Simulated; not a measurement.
# O2NaTl, PBE: a self-consistent calculation at fixed positions

Program: an electronic-structure code (development build), plane waves with its own PAW datasets. The cell matches entry 1538285 of the Crystallography Open Database, at 1.006 times its volume per atom.

## Input

Lengths are in Å, energies in eV and positions fractional. Keys for the starting density, mixing and convergence are left out.

```yaml
crystal:
  lattice:
    - [1.678065, 2.906488, 0.0]
    - [-1.678065, 2.906488, 0.0]
    - [0.0, -1.937659, 5.510064]
  atoms:
    - { symbol: O, position: [0.25, 0.25, 0.75] }
    - { symbol: O, position: [0.75, 0.75, 0.25] }
    - { symbol: Na, position: [0.5, 0.5, 0.5] }
    - { symbol: Tl, position: [0.0, 0.0, 0.0] }
kpoints:
  mp_grid: { grid: [6, 6, 3], shift: [0.5, 0.5, 0.5] }
magnetization:
  spin_polarized: false
scf:
  occupations: { method: fermi_dirac }
  lower_state_search: "off"
hamiltonian:
  pseudopotentials: { kind: paw }
  xc: pbe
basis:
  ecutwfc: 420
```

## Result

- Free energy: -14064.5298 eV per cell, -3516.1325 eV per atom (its zero depends on the PAW datasets)
- Energy extrapolated to zero smearing: -14064.5296 eV per cell
- Valence electrons: 34
- k-points at the start of the run: 33
- Spin: not polarised

Electrons near each atom are the smooth valence density's integral over a sphere (radii in Å: O 0.95, Na 1.40, Tl 1.40). The spheres may overlap, only waves up to 11 Å⁻¹ are summed, and the values aren't ionic charges.

| Atom | Electrons |
|---|---|
| O 1 | 5.54 |
| O 2 | 5.54 |
| Na 3 | 8.48 |
| Tl 4 | 11.21 |

Long-wave Fourier components of the smooth valence density, as its integral over the cell times exp(-iG·r), in electrons:

| h k l | d, Å | Re | Im |
|---|---|---|---|
| 0 0 1 | 5.510 | 2.38 | 0.00 |
| 0 0 2 | 2.755 | 4.28 | 0.00 |
| 0 1 -1 | 2.742 | 4.24 | 0.00 |
| 1 0 -1 | 2.742 | 4.24 | 0.00 |
| 1 1 0 | 2.742 | 4.24 | 0.00 |
| 0 1 1 | 2.377 | 18.6 | 0.00 |
| 1 0 1 | 2.377 | 18.6 | 0.00 |
| 1 1 -2 | 2.377 | 18.6 | 0.00 |
| 0 1 -2 | 2.183 | -1.12 | 0.00 |
| 1 1 1 | 2.183 | -1.12 | 0.00 |
| 1 0 -2 | 2.183 | -1.12 | 0.00 |
| 0 0 3 | 1.837 | -1.67 | 0.00 |
| 0 1 2 | 1.833 | -1.66 | 0.00 |
| 1 0 2 | 1.833 | -1.66 | 0.00 |

This state isn't known to be the ground state.
